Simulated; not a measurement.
# Ho2Ag2Sn2, PBE: a self-consistent calculation at fixed positions

Program: an electronic-structure code (development build), plane waves with its own PAW datasets. The cell is strained, with displaced atoms. It was generated, and needn't be a real material.

## Input

Lengths are in Å, energies in eV and positions fractional. Keys for the starting density, mixing and convergence are left out.

```yaml
crystal:
  lattice:
    - [2.249867, 4.05804, 0.022218]
    - [-2.36236, 4.122988, 0.005099]
    - [0.026812, 0.0247, 7.219377]
  atoms:
    - { symbol: Ho, position: [0.9727, 0.028286, 0.026431], spin: 4.0 }
    - { symbol: Ho, position: [0.015674, 0.936899, 0.499565], spin: 4.0 }
    - { symbol: Ag, position: [0.301723, 0.385764, 0.703204] }
    - { symbol: Ag, position: [0.63631, 0.691507, 0.157906] }
    - { symbol: Sn, position: [0.342058, 0.318903, 0.283122] }
    - { symbol: Sn, position: [0.628281, 0.669206, 0.760102] }
kpoints:
  mp_grid: { grid: [5, 5, 3], shift: [0.5, 0.5, 0.0] }
magnetization:
  spin_polarized: true
scf:
  occupations: { method: fermi_dirac, width: 0.0221 }
hamiltonian:
  pseudopotentials: { kind: paw }
  xc: pbe
basis:
  ecutwfc: 420
```

## Result

- Free energy: -49870.3081 eV per cell, -8311.7180 eV per atom (its zero depends on the PAW datasets)
- Energy extrapolated to zero smearing: -49870.2968 eV per cell
- Valence electrons: 108
- k-points at the start of the run: 38
- Spin: collinear
- Total spin moment of the cell: about 7.4 μB

Electrons near each atom are the smooth valence density's integral over a sphere (radii in Å: Ho 1.40, Ag 1.40, Sn 1.40). The spheres may overlap, only waves up to 11 Å⁻¹ are summed, and the values aren't ionic charges. The spin moments are the program's own, from other spheres that don't overlap.

| Atom | Electrons | Spin moment, μB |
|---|---|---|
| Ho 1 | 18.92 | 3.61 |
| Ho 2 | 18.93 | 3.59 |
| Ag 3 | 18.29 | 0.01 |
| Ag 4 | 18.27 | 0.01 |
| Sn 5 | 12.45 | 0.00 |
| Sn 6 | 12.47 | 0.00 |

Long-wave Fourier components of the smooth valence density, as its integral over the cell times exp(-iG·r), in electrons:

| h k l | d, Å | Re | Im |
|---|---|---|---|
| 0 0 1 | 7.219 | 2.46 | -0.86 |
| 1 1 0 | 4.089 | 10.1 | 4.16 |
| 0 1 0 | 4.065 | 4.54 | 7.18 |
| 1 0 0 | 3.969 | 4.43 | -2.90 |
| 0 0 2 | 3.610 | -6.10 | -20.7 |
| 1 1 1 | 3.569 | -6.91 | -17.4 |
| 1 1 -1 | 3.548 | 5.40 | -17.3 |
| 0 1 -1 | 3.547 | -1.35 | 12.8 |
| 0 1 1 | 3.537 | 4.51 | -5.33 |
| 1 0 1 | 3.493 | 4.24 | 15.1 |
| 1 0 -1 | 3.464 | -11.1 | 16.0 |
| 1 1 2 | 2.716 | 30.4 | 1.61 |
| 0 1 -2 | 2.704 | 31.6 | 1.52 |
| 1 1 -2 | 2.697 | 40.4 | -1.48 |

This state isn't known to be the ground state. An open f shell has many self-consistent states, and a run often ends in a higher one.
